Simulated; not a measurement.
# Be4Ag2, PBE: a self-consistent calculation at fixed positions

Program: an electronic-structure code (development build), plane waves with its own PAW datasets. The cell is a crystal's, with a point defect. It was generated, and needn't be a real material.

## Input

Lengths are in Å, energies in eV and positions fractional. Keys for the starting density, mixing and convergence are left out.

```yaml
crystal:
  lattice:
    - [-0.03476, 3.063681, 3.030662]
    - [3.15566, -0.043393, 3.039295]
    - [3.167242, 3.083896, -0.054975]
  atoms:
    - { symbol: Be, position: [0.996166, 0.000775, 0.970866] }
    - { symbol: Ag, position: [0.256852, 0.282088, 0.231138] }
    - { symbol: Be, position: [0.617117, 0.702349, 0.539066] }
    - { symbol: Ag, position: [0.154582, 0.611644, 0.610606] }
    - { symbol: Be, position: [0.656634, 0.60986, 0.118396] }
    - { symbol: Be, position: [0.637936, 0.148484, 0.630863] }
kpoints:
  mp_grid: { grid: [5, 5, 5], shift: [0.5, 0.0, 0.0] }
magnetization:
  spin_polarized: false
scf:
  occupations: { method: fermi_dirac }
  lower_state_search: "off"
hamiltonian:
  pseudopotentials: { kind: paw }
  xc: pbe
basis:
  ecutwfc: 420
```

## Result

- Free energy: -15549.4905 eV per cell, -2591.5818 eV per atom (its zero depends on the PAW datasets)
- Energy extrapolated to zero smearing: -15549.4785 eV per cell
- Valence electrons: 46
- k-points at the start of the run: 63
- Spin: not polarised

Electrons near each atom are the smooth valence density's integral over a sphere (radii in Å: Be 1.31, Ag 1.40). The spheres may overlap, only waves up to 11 Å⁻¹ are summed, and the values aren't ionic charges.

| Atom | Electrons |
|---|---|
| Be 1 | 1.88 |
| Ag 2 | 18.56 |
| Be 3 | 2.68 |
| Ag 4 | 18.95 |
| Be 5 | 2.55 |
| Be 6 | 2.53 |

Long-wave Fourier components of the smooth valence density, as its integral over the cell times exp(-iG·r), in electrons:

| h k l | d, Å | Re | Im |
|---|---|---|---|
| 0 0 1 | 3.627 | -9.23 | -4.59 |
| 0 1 0 | 3.608 | -13.2 | -4.00 |
| 1 0 0 | 3.593 | 6.40 | -23.7 |
| 1 1 1 | 3.541 | -8.35 | 3.97 |
| 0 1 1 | 3.179 | -10.0 | -11.0 |
| 1 0 1 | 3.095 | -10.6 | 11.4 |
| 1 1 0 | 3.062 | -10.7 | 15.2 |
| 1 -1 0 | 2.226 | 0.61 | 4.07 |
| 1 0 -1 | 2.222 | 0.60 | 0.99 |
| 1 1 2 | 2.209 | 18.8 | 0.58 |
| 0 1 -1 | 2.200 | 18.2 | -3.17 |
| 1 2 1 | 2.189 | 18.1 | -2.19 |
| 2 1 1 | 2.154 | 0.33 | 0.16 |
| 1 -1 -1 | 1.913 | 6.71 | 11.0 |

This state isn't known to be the ground state.
